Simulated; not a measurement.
# NbF6Rb2, r2SCAN: a self-consistent calculation at fixed positions

Program: an electronic-structure code (development build), plane waves with its own PAW datasets. The cell matches entry 4030277 of the Crystallography Open Database, at 1.020 times its volume per atom.

## Input

Lengths are in Å, energies in eV and positions fractional. Keys for the starting density, mixing and convergence are left out.

```yaml
crystal:
  lattice:
    - [3.055869, 5.292916, 0.0]
    - [-3.055869, 5.292916, 0.0]
    - [0.0, 0.0, 4.832893]
  atoms:
    - { symbol: Nb, position: [0.0, 0.0, 0.0] }
    - { symbol: F, position: [0.156, 0.688, 0.202] }
    - { symbol: F, position: [0.156, 0.156, 0.202] }
    - { symbol: F, position: [0.688, 0.156, 0.202] }
    - { symbol: F, position: [0.844, 0.312, 0.798] }
    - { symbol: F, position: [0.312, 0.844, 0.798] }
    - { symbol: F, position: [0.844, 0.844, 0.798] }
    - { symbol: Rb, position: [0.33333, 0.33334, 0.669] }
    - { symbol: Rb, position: [0.66667, 0.66666, 0.331] }
kpoints:
  mp_grid: { grid: [4, 4, 4], shift: [0.0, 0.0, 0.5] }
magnetization:
  spin_polarized: false
scf:
  occupations: { method: fermi_dirac }
  lower_state_search: "off"
hamiltonian:
  pseudopotentials: { kind: paw }
  xc: r2scan
basis:
  ecutwfc: 500
```

## Result

- Free energy: -15989.3361 eV per cell, -1776.5929 eV per atom (its zero depends on the PAW datasets)
- Energy extrapolated to zero smearing: -15989.2295 eV per cell
- Valence electrons: 73
- k-points at the start of the run: 10
- Spin: not polarised

Electrons near each atom are the smooth valence density's integral over a sphere (radii in Å: Nb 1.40, F 0.96, Rb 1.40). The spheres may overlap, only waves up to 11 Å⁻¹ are summed, and the values aren't ionic charges.

| Atom | Electrons |
|---|---|
| Nb 1 | 12.40 |
| F 2 | 6.79 |
| F 3 | 6.79 |
| F 4 | 6.79 |
| F 5 | 6.79 |
| F 6 | 6.79 |
| F 7 | 6.79 |
| Rb 8 | 7.44 |
| Rb 9 | 7.44 |

Long-wave Fourier components of the smooth valence density, as its integral over the cell times exp(-iG·r), in electrons:

| h k l | d, Å | Re | Im |
|---|---|---|---|
| 0 1 0 | 5.293 | 12.9 | 0.00 |
| 1 0 0 | 5.293 | 12.9 | 0.00 |
| 1 1 0 | 5.293 | 12.9 | 0.00 |
| 0 0 1 | 4.833 | 14.8 | 0.00 |
| 0 1 1 | 3.569 | 12.0 | 0.00 |
| 0 1 -1 | 3.569 | 13.5 | 0.00 |
| 1 0 1 | 3.569 | 12.0 | 0.00 |
| 1 0 -1 | 3.569 | 13.5 | 0.00 |
| 1 1 1 | 3.569 | 13.5 | 0.00 |
| 1 1 -1 | 3.569 | 12.0 | 0.00 |
| 1 2 0 | 3.056 | 4.68 | 0.00 |
| 1 -1 0 | 3.056 | 4.68 | 0.00 |
| 2 1 0 | 3.056 | 4.68 | 0.00 |
| 0 2 0 | 2.647 | -12.7 | 0.00 |

This state isn't known to be the ground state.
